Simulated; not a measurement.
# C2F2H2, a composed functional: a self-consistent calculation at fixed positions

Program: an electronic-structure code (development build), plane waves with its own PAW datasets. The system is an isolated atom, molecule or cluster in a periodic box.

## Input

Lengths are in Å, energies in eV and positions fractional. Keys for the starting density, mixing and convergence are left out.

```yaml
crystal:
  lattice:
    - [9.405716, 0.0, 0.0]
    - [0.0, 8.558088, 0.0]
    - [0.0, 0.0, 10.58799]
  atoms:
    - { symbol: C, position: [0.529790023, 0.535164274, 0.43665274], spin: 1.0 }
    - { symbol: C, position: [0.482617683, 0.581751636, 0.568017479], spin: 1.0 }
    - { symbol: F, position: [0.43185834, 0.545569334, 0.352409477] }
    - { symbol: H, position: [0.568980408, 0.415282539, 0.43332902] }
    - { symbol: F, position: [0.5931309, 0.584717461, 0.647590523] }
    - { symbol: H, position: [0.4068691, 0.494415921, 0.594185242] }
kpoints:
  mp_grid: { grid: [1, 1, 1], shift: [0.0, 0.0, 0.0] }
magnetization:
  spin_polarized: true
scf:
  occupations: { method: fermi_dirac, width: 0.0267 }
hamiltonian:
  pseudopotentials: { kind: paw }
  xc:
    exchange: { pbe: { weight: 1.0, kappa: 0.766, mu: 0.1572 } }
    correlation: lyp
basis:
  ecutwfc: 420
```

## Result

- Free energy: -2128.2342 eV per cell, -354.7057 eV per atom (its zero depends on the PAW datasets)
- Energy extrapolated to zero smearing: -2128.2342 eV per cell
- Valence electrons: 24
- k-points at the start of the run: 1
- Spin: collinear
- Total spin moment of the cell: about 0.0 μB

Electrons near each atom are the smooth valence density's integral over a sphere (radii in Å: C 1.06, F 0.96, H 0.66). The spheres may overlap, only waves up to 11 Å⁻¹ are summed, and the values aren't ionic charges. The spin moments are the program's own, from other spheres that don't overlap.

| Atom | Electrons | Spin moment, μB |
|---|---|---|
| C 1 | 4.87 | 0.10 |
| C 2 | 4.67 | -0.10 |
| F 3 | 6.88 | 0.06 |
| H 4 | 0.85 | -0.01 |
| F 5 | 6.82 | -0.06 |
| H 6 | 0.88 | 0.00 |

Long-wave Fourier components of the smooth valence density, as its integral over the cell times exp(-iG·r), in electrons:

| h k l | d, Å | Re | Im |
|---|---|---|---|
| 0 0 1 | 10.588 | -16.8 | 0.27 |
| 1 0 0 | 9.406 | -20.9 | 1.13 |
| 0 1 0 | 8.558 | -20.9 | 7.63 |
| 1 0 1 | 7.032 | 10.3 | -0.57 |
| 1 0 -1 | 7.032 | 19.1 | -0.94 |
| 0 1 1 | 6.656 | 12.8 | -4.69 |
| 0 1 -1 | 6.656 | 16.4 | -5.48 |
| 1 1 0 | 6.330 | 17.3 | -7.27 |
| 1 -1 0 | 6.330 | 19.0 | 5.89 |
| 1 1 1 | 5.433 | -7.16 | 2.21 |
| 1 1 -1 | 5.433 | -17.6 | 7.62 |
| 1 -1 1 | 5.433 | -10.8 | -2.66 |
| 1 -1 -1 | 5.433 | -15.6 | -5.23 |
| 0 0 2 | 5.294 | 1.64 | -0.32 |

This state isn't known to be the ground state.
